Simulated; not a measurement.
# SP2O6, r2SCAN: a self-consistent calculation at fixed positions

Program: an electronic-structure code (development build), plane waves with its own PAW datasets. The cell is a known structure type with other elements put in, at an estimated volume. It was generated, and needn't be a real material.

## Input

Lengths are in Å, energies in eV and positions fractional. Keys for the starting density, mixing and convergence are left out.

```yaml
crystal:
  lattice:
    - [4.705777, 0.0, 0.0]
    - [-2.352889, 4.075326, 0.0]
    - [0.0, 0.0, 4.836855]
  atoms:
    - { symbol: S, position: [0.0, 0.0, 0.0] }
    - { symbol: P, position: [0.3333, 0.6667, 0.5] }
    - { symbol: P, position: [0.6667, 0.3333, 0.5] }
    - { symbol: O, position: [0.38, 0.0, 0.2955] }
    - { symbol: O, position: [0.0, 0.38, 0.2955] }
    - { symbol: O, position: [0.62, 0.62, 0.2955] }
    - { symbol: O, position: [0.0, 0.62, 0.7045] }
    - { symbol: O, position: [0.62, 0.0, 0.7045] }
    - { symbol: O, position: [0.38, 0.38, 0.7045] }
kpoints:
  mp_grid: { grid: [5, 5, 4], shift: [0.0, 0.0, 0.5] }
magnetization:
  spin_polarized: false
scf:
  occupations: { method: fermi_dirac }
  lower_state_search: "off"
hamiltonian:
  pseudopotentials: { kind: paw }
  xc: r2scan
basis:
  ecutwfc: 500
```

## Result

- Free energy: -5829.7281 eV per cell, -647.7476 eV per atom (its zero depends on the PAW datasets)
- Energy extrapolated to zero smearing: -5829.6704 eV per cell
- Valence electrons: 52
- k-points at the start of the run: 30
- Spin: not polarised

Electrons near each atom are the smooth valence density's integral over a sphere (radii in Å: S 1.32, P 1.39, O 0.95). The spheres may overlap, only waves up to 11 Å⁻¹ are summed, and the values aren't ionic charges.

| Atom | Electrons |
|---|---|
| S 1 | 4.74 |
| P 2 | 7.41 |
| P 3 | 7.41 |
| O 4 | 5.80 |
| O 5 | 5.80 |
| O 6 | 5.79 |
| O 7 | 5.80 |
| O 8 | 5.80 |
| O 9 | 5.79 |

Long-wave Fourier components of the smooth valence density, as its integral over the cell times exp(-iG·r), in electrons:

| h k l | d, Å | Re | Im |
|---|---|---|---|
| 0 0 1 | 4.837 | -10.9 | 0.00 |
| 0 1 0 | 4.075 | -3.61 | 0.00 |
| 1 0 0 | 4.075 | -3.61 | 0.00 |
| 1 -1 0 | 4.075 | -3.61 | 0.00 |
| 0 1 1 | 3.117 | 5.27 | 0.00 |
| 0 1 -1 | 3.117 | 5.27 | 0.00 |
| 1 0 1 | 3.117 | 5.27 | 0.00 |
| 1 0 -1 | 3.117 | 5.27 | 0.00 |
| 1 -1 1 | 3.117 | 5.27 | 0.00 |
| 1 -1 -1 | 3.117 | 5.27 | 0.00 |
| 0 0 2 | 2.418 | -15.4 | 0.00 |
| 1 1 0 | 2.353 | -7.51 | 0.00 |
| 1 -2 0 | 2.353 | -7.51 | 0.00 |
| 2 -1 0 | 2.353 | -7.51 | 0.00 |

This state isn't known to be the ground state.
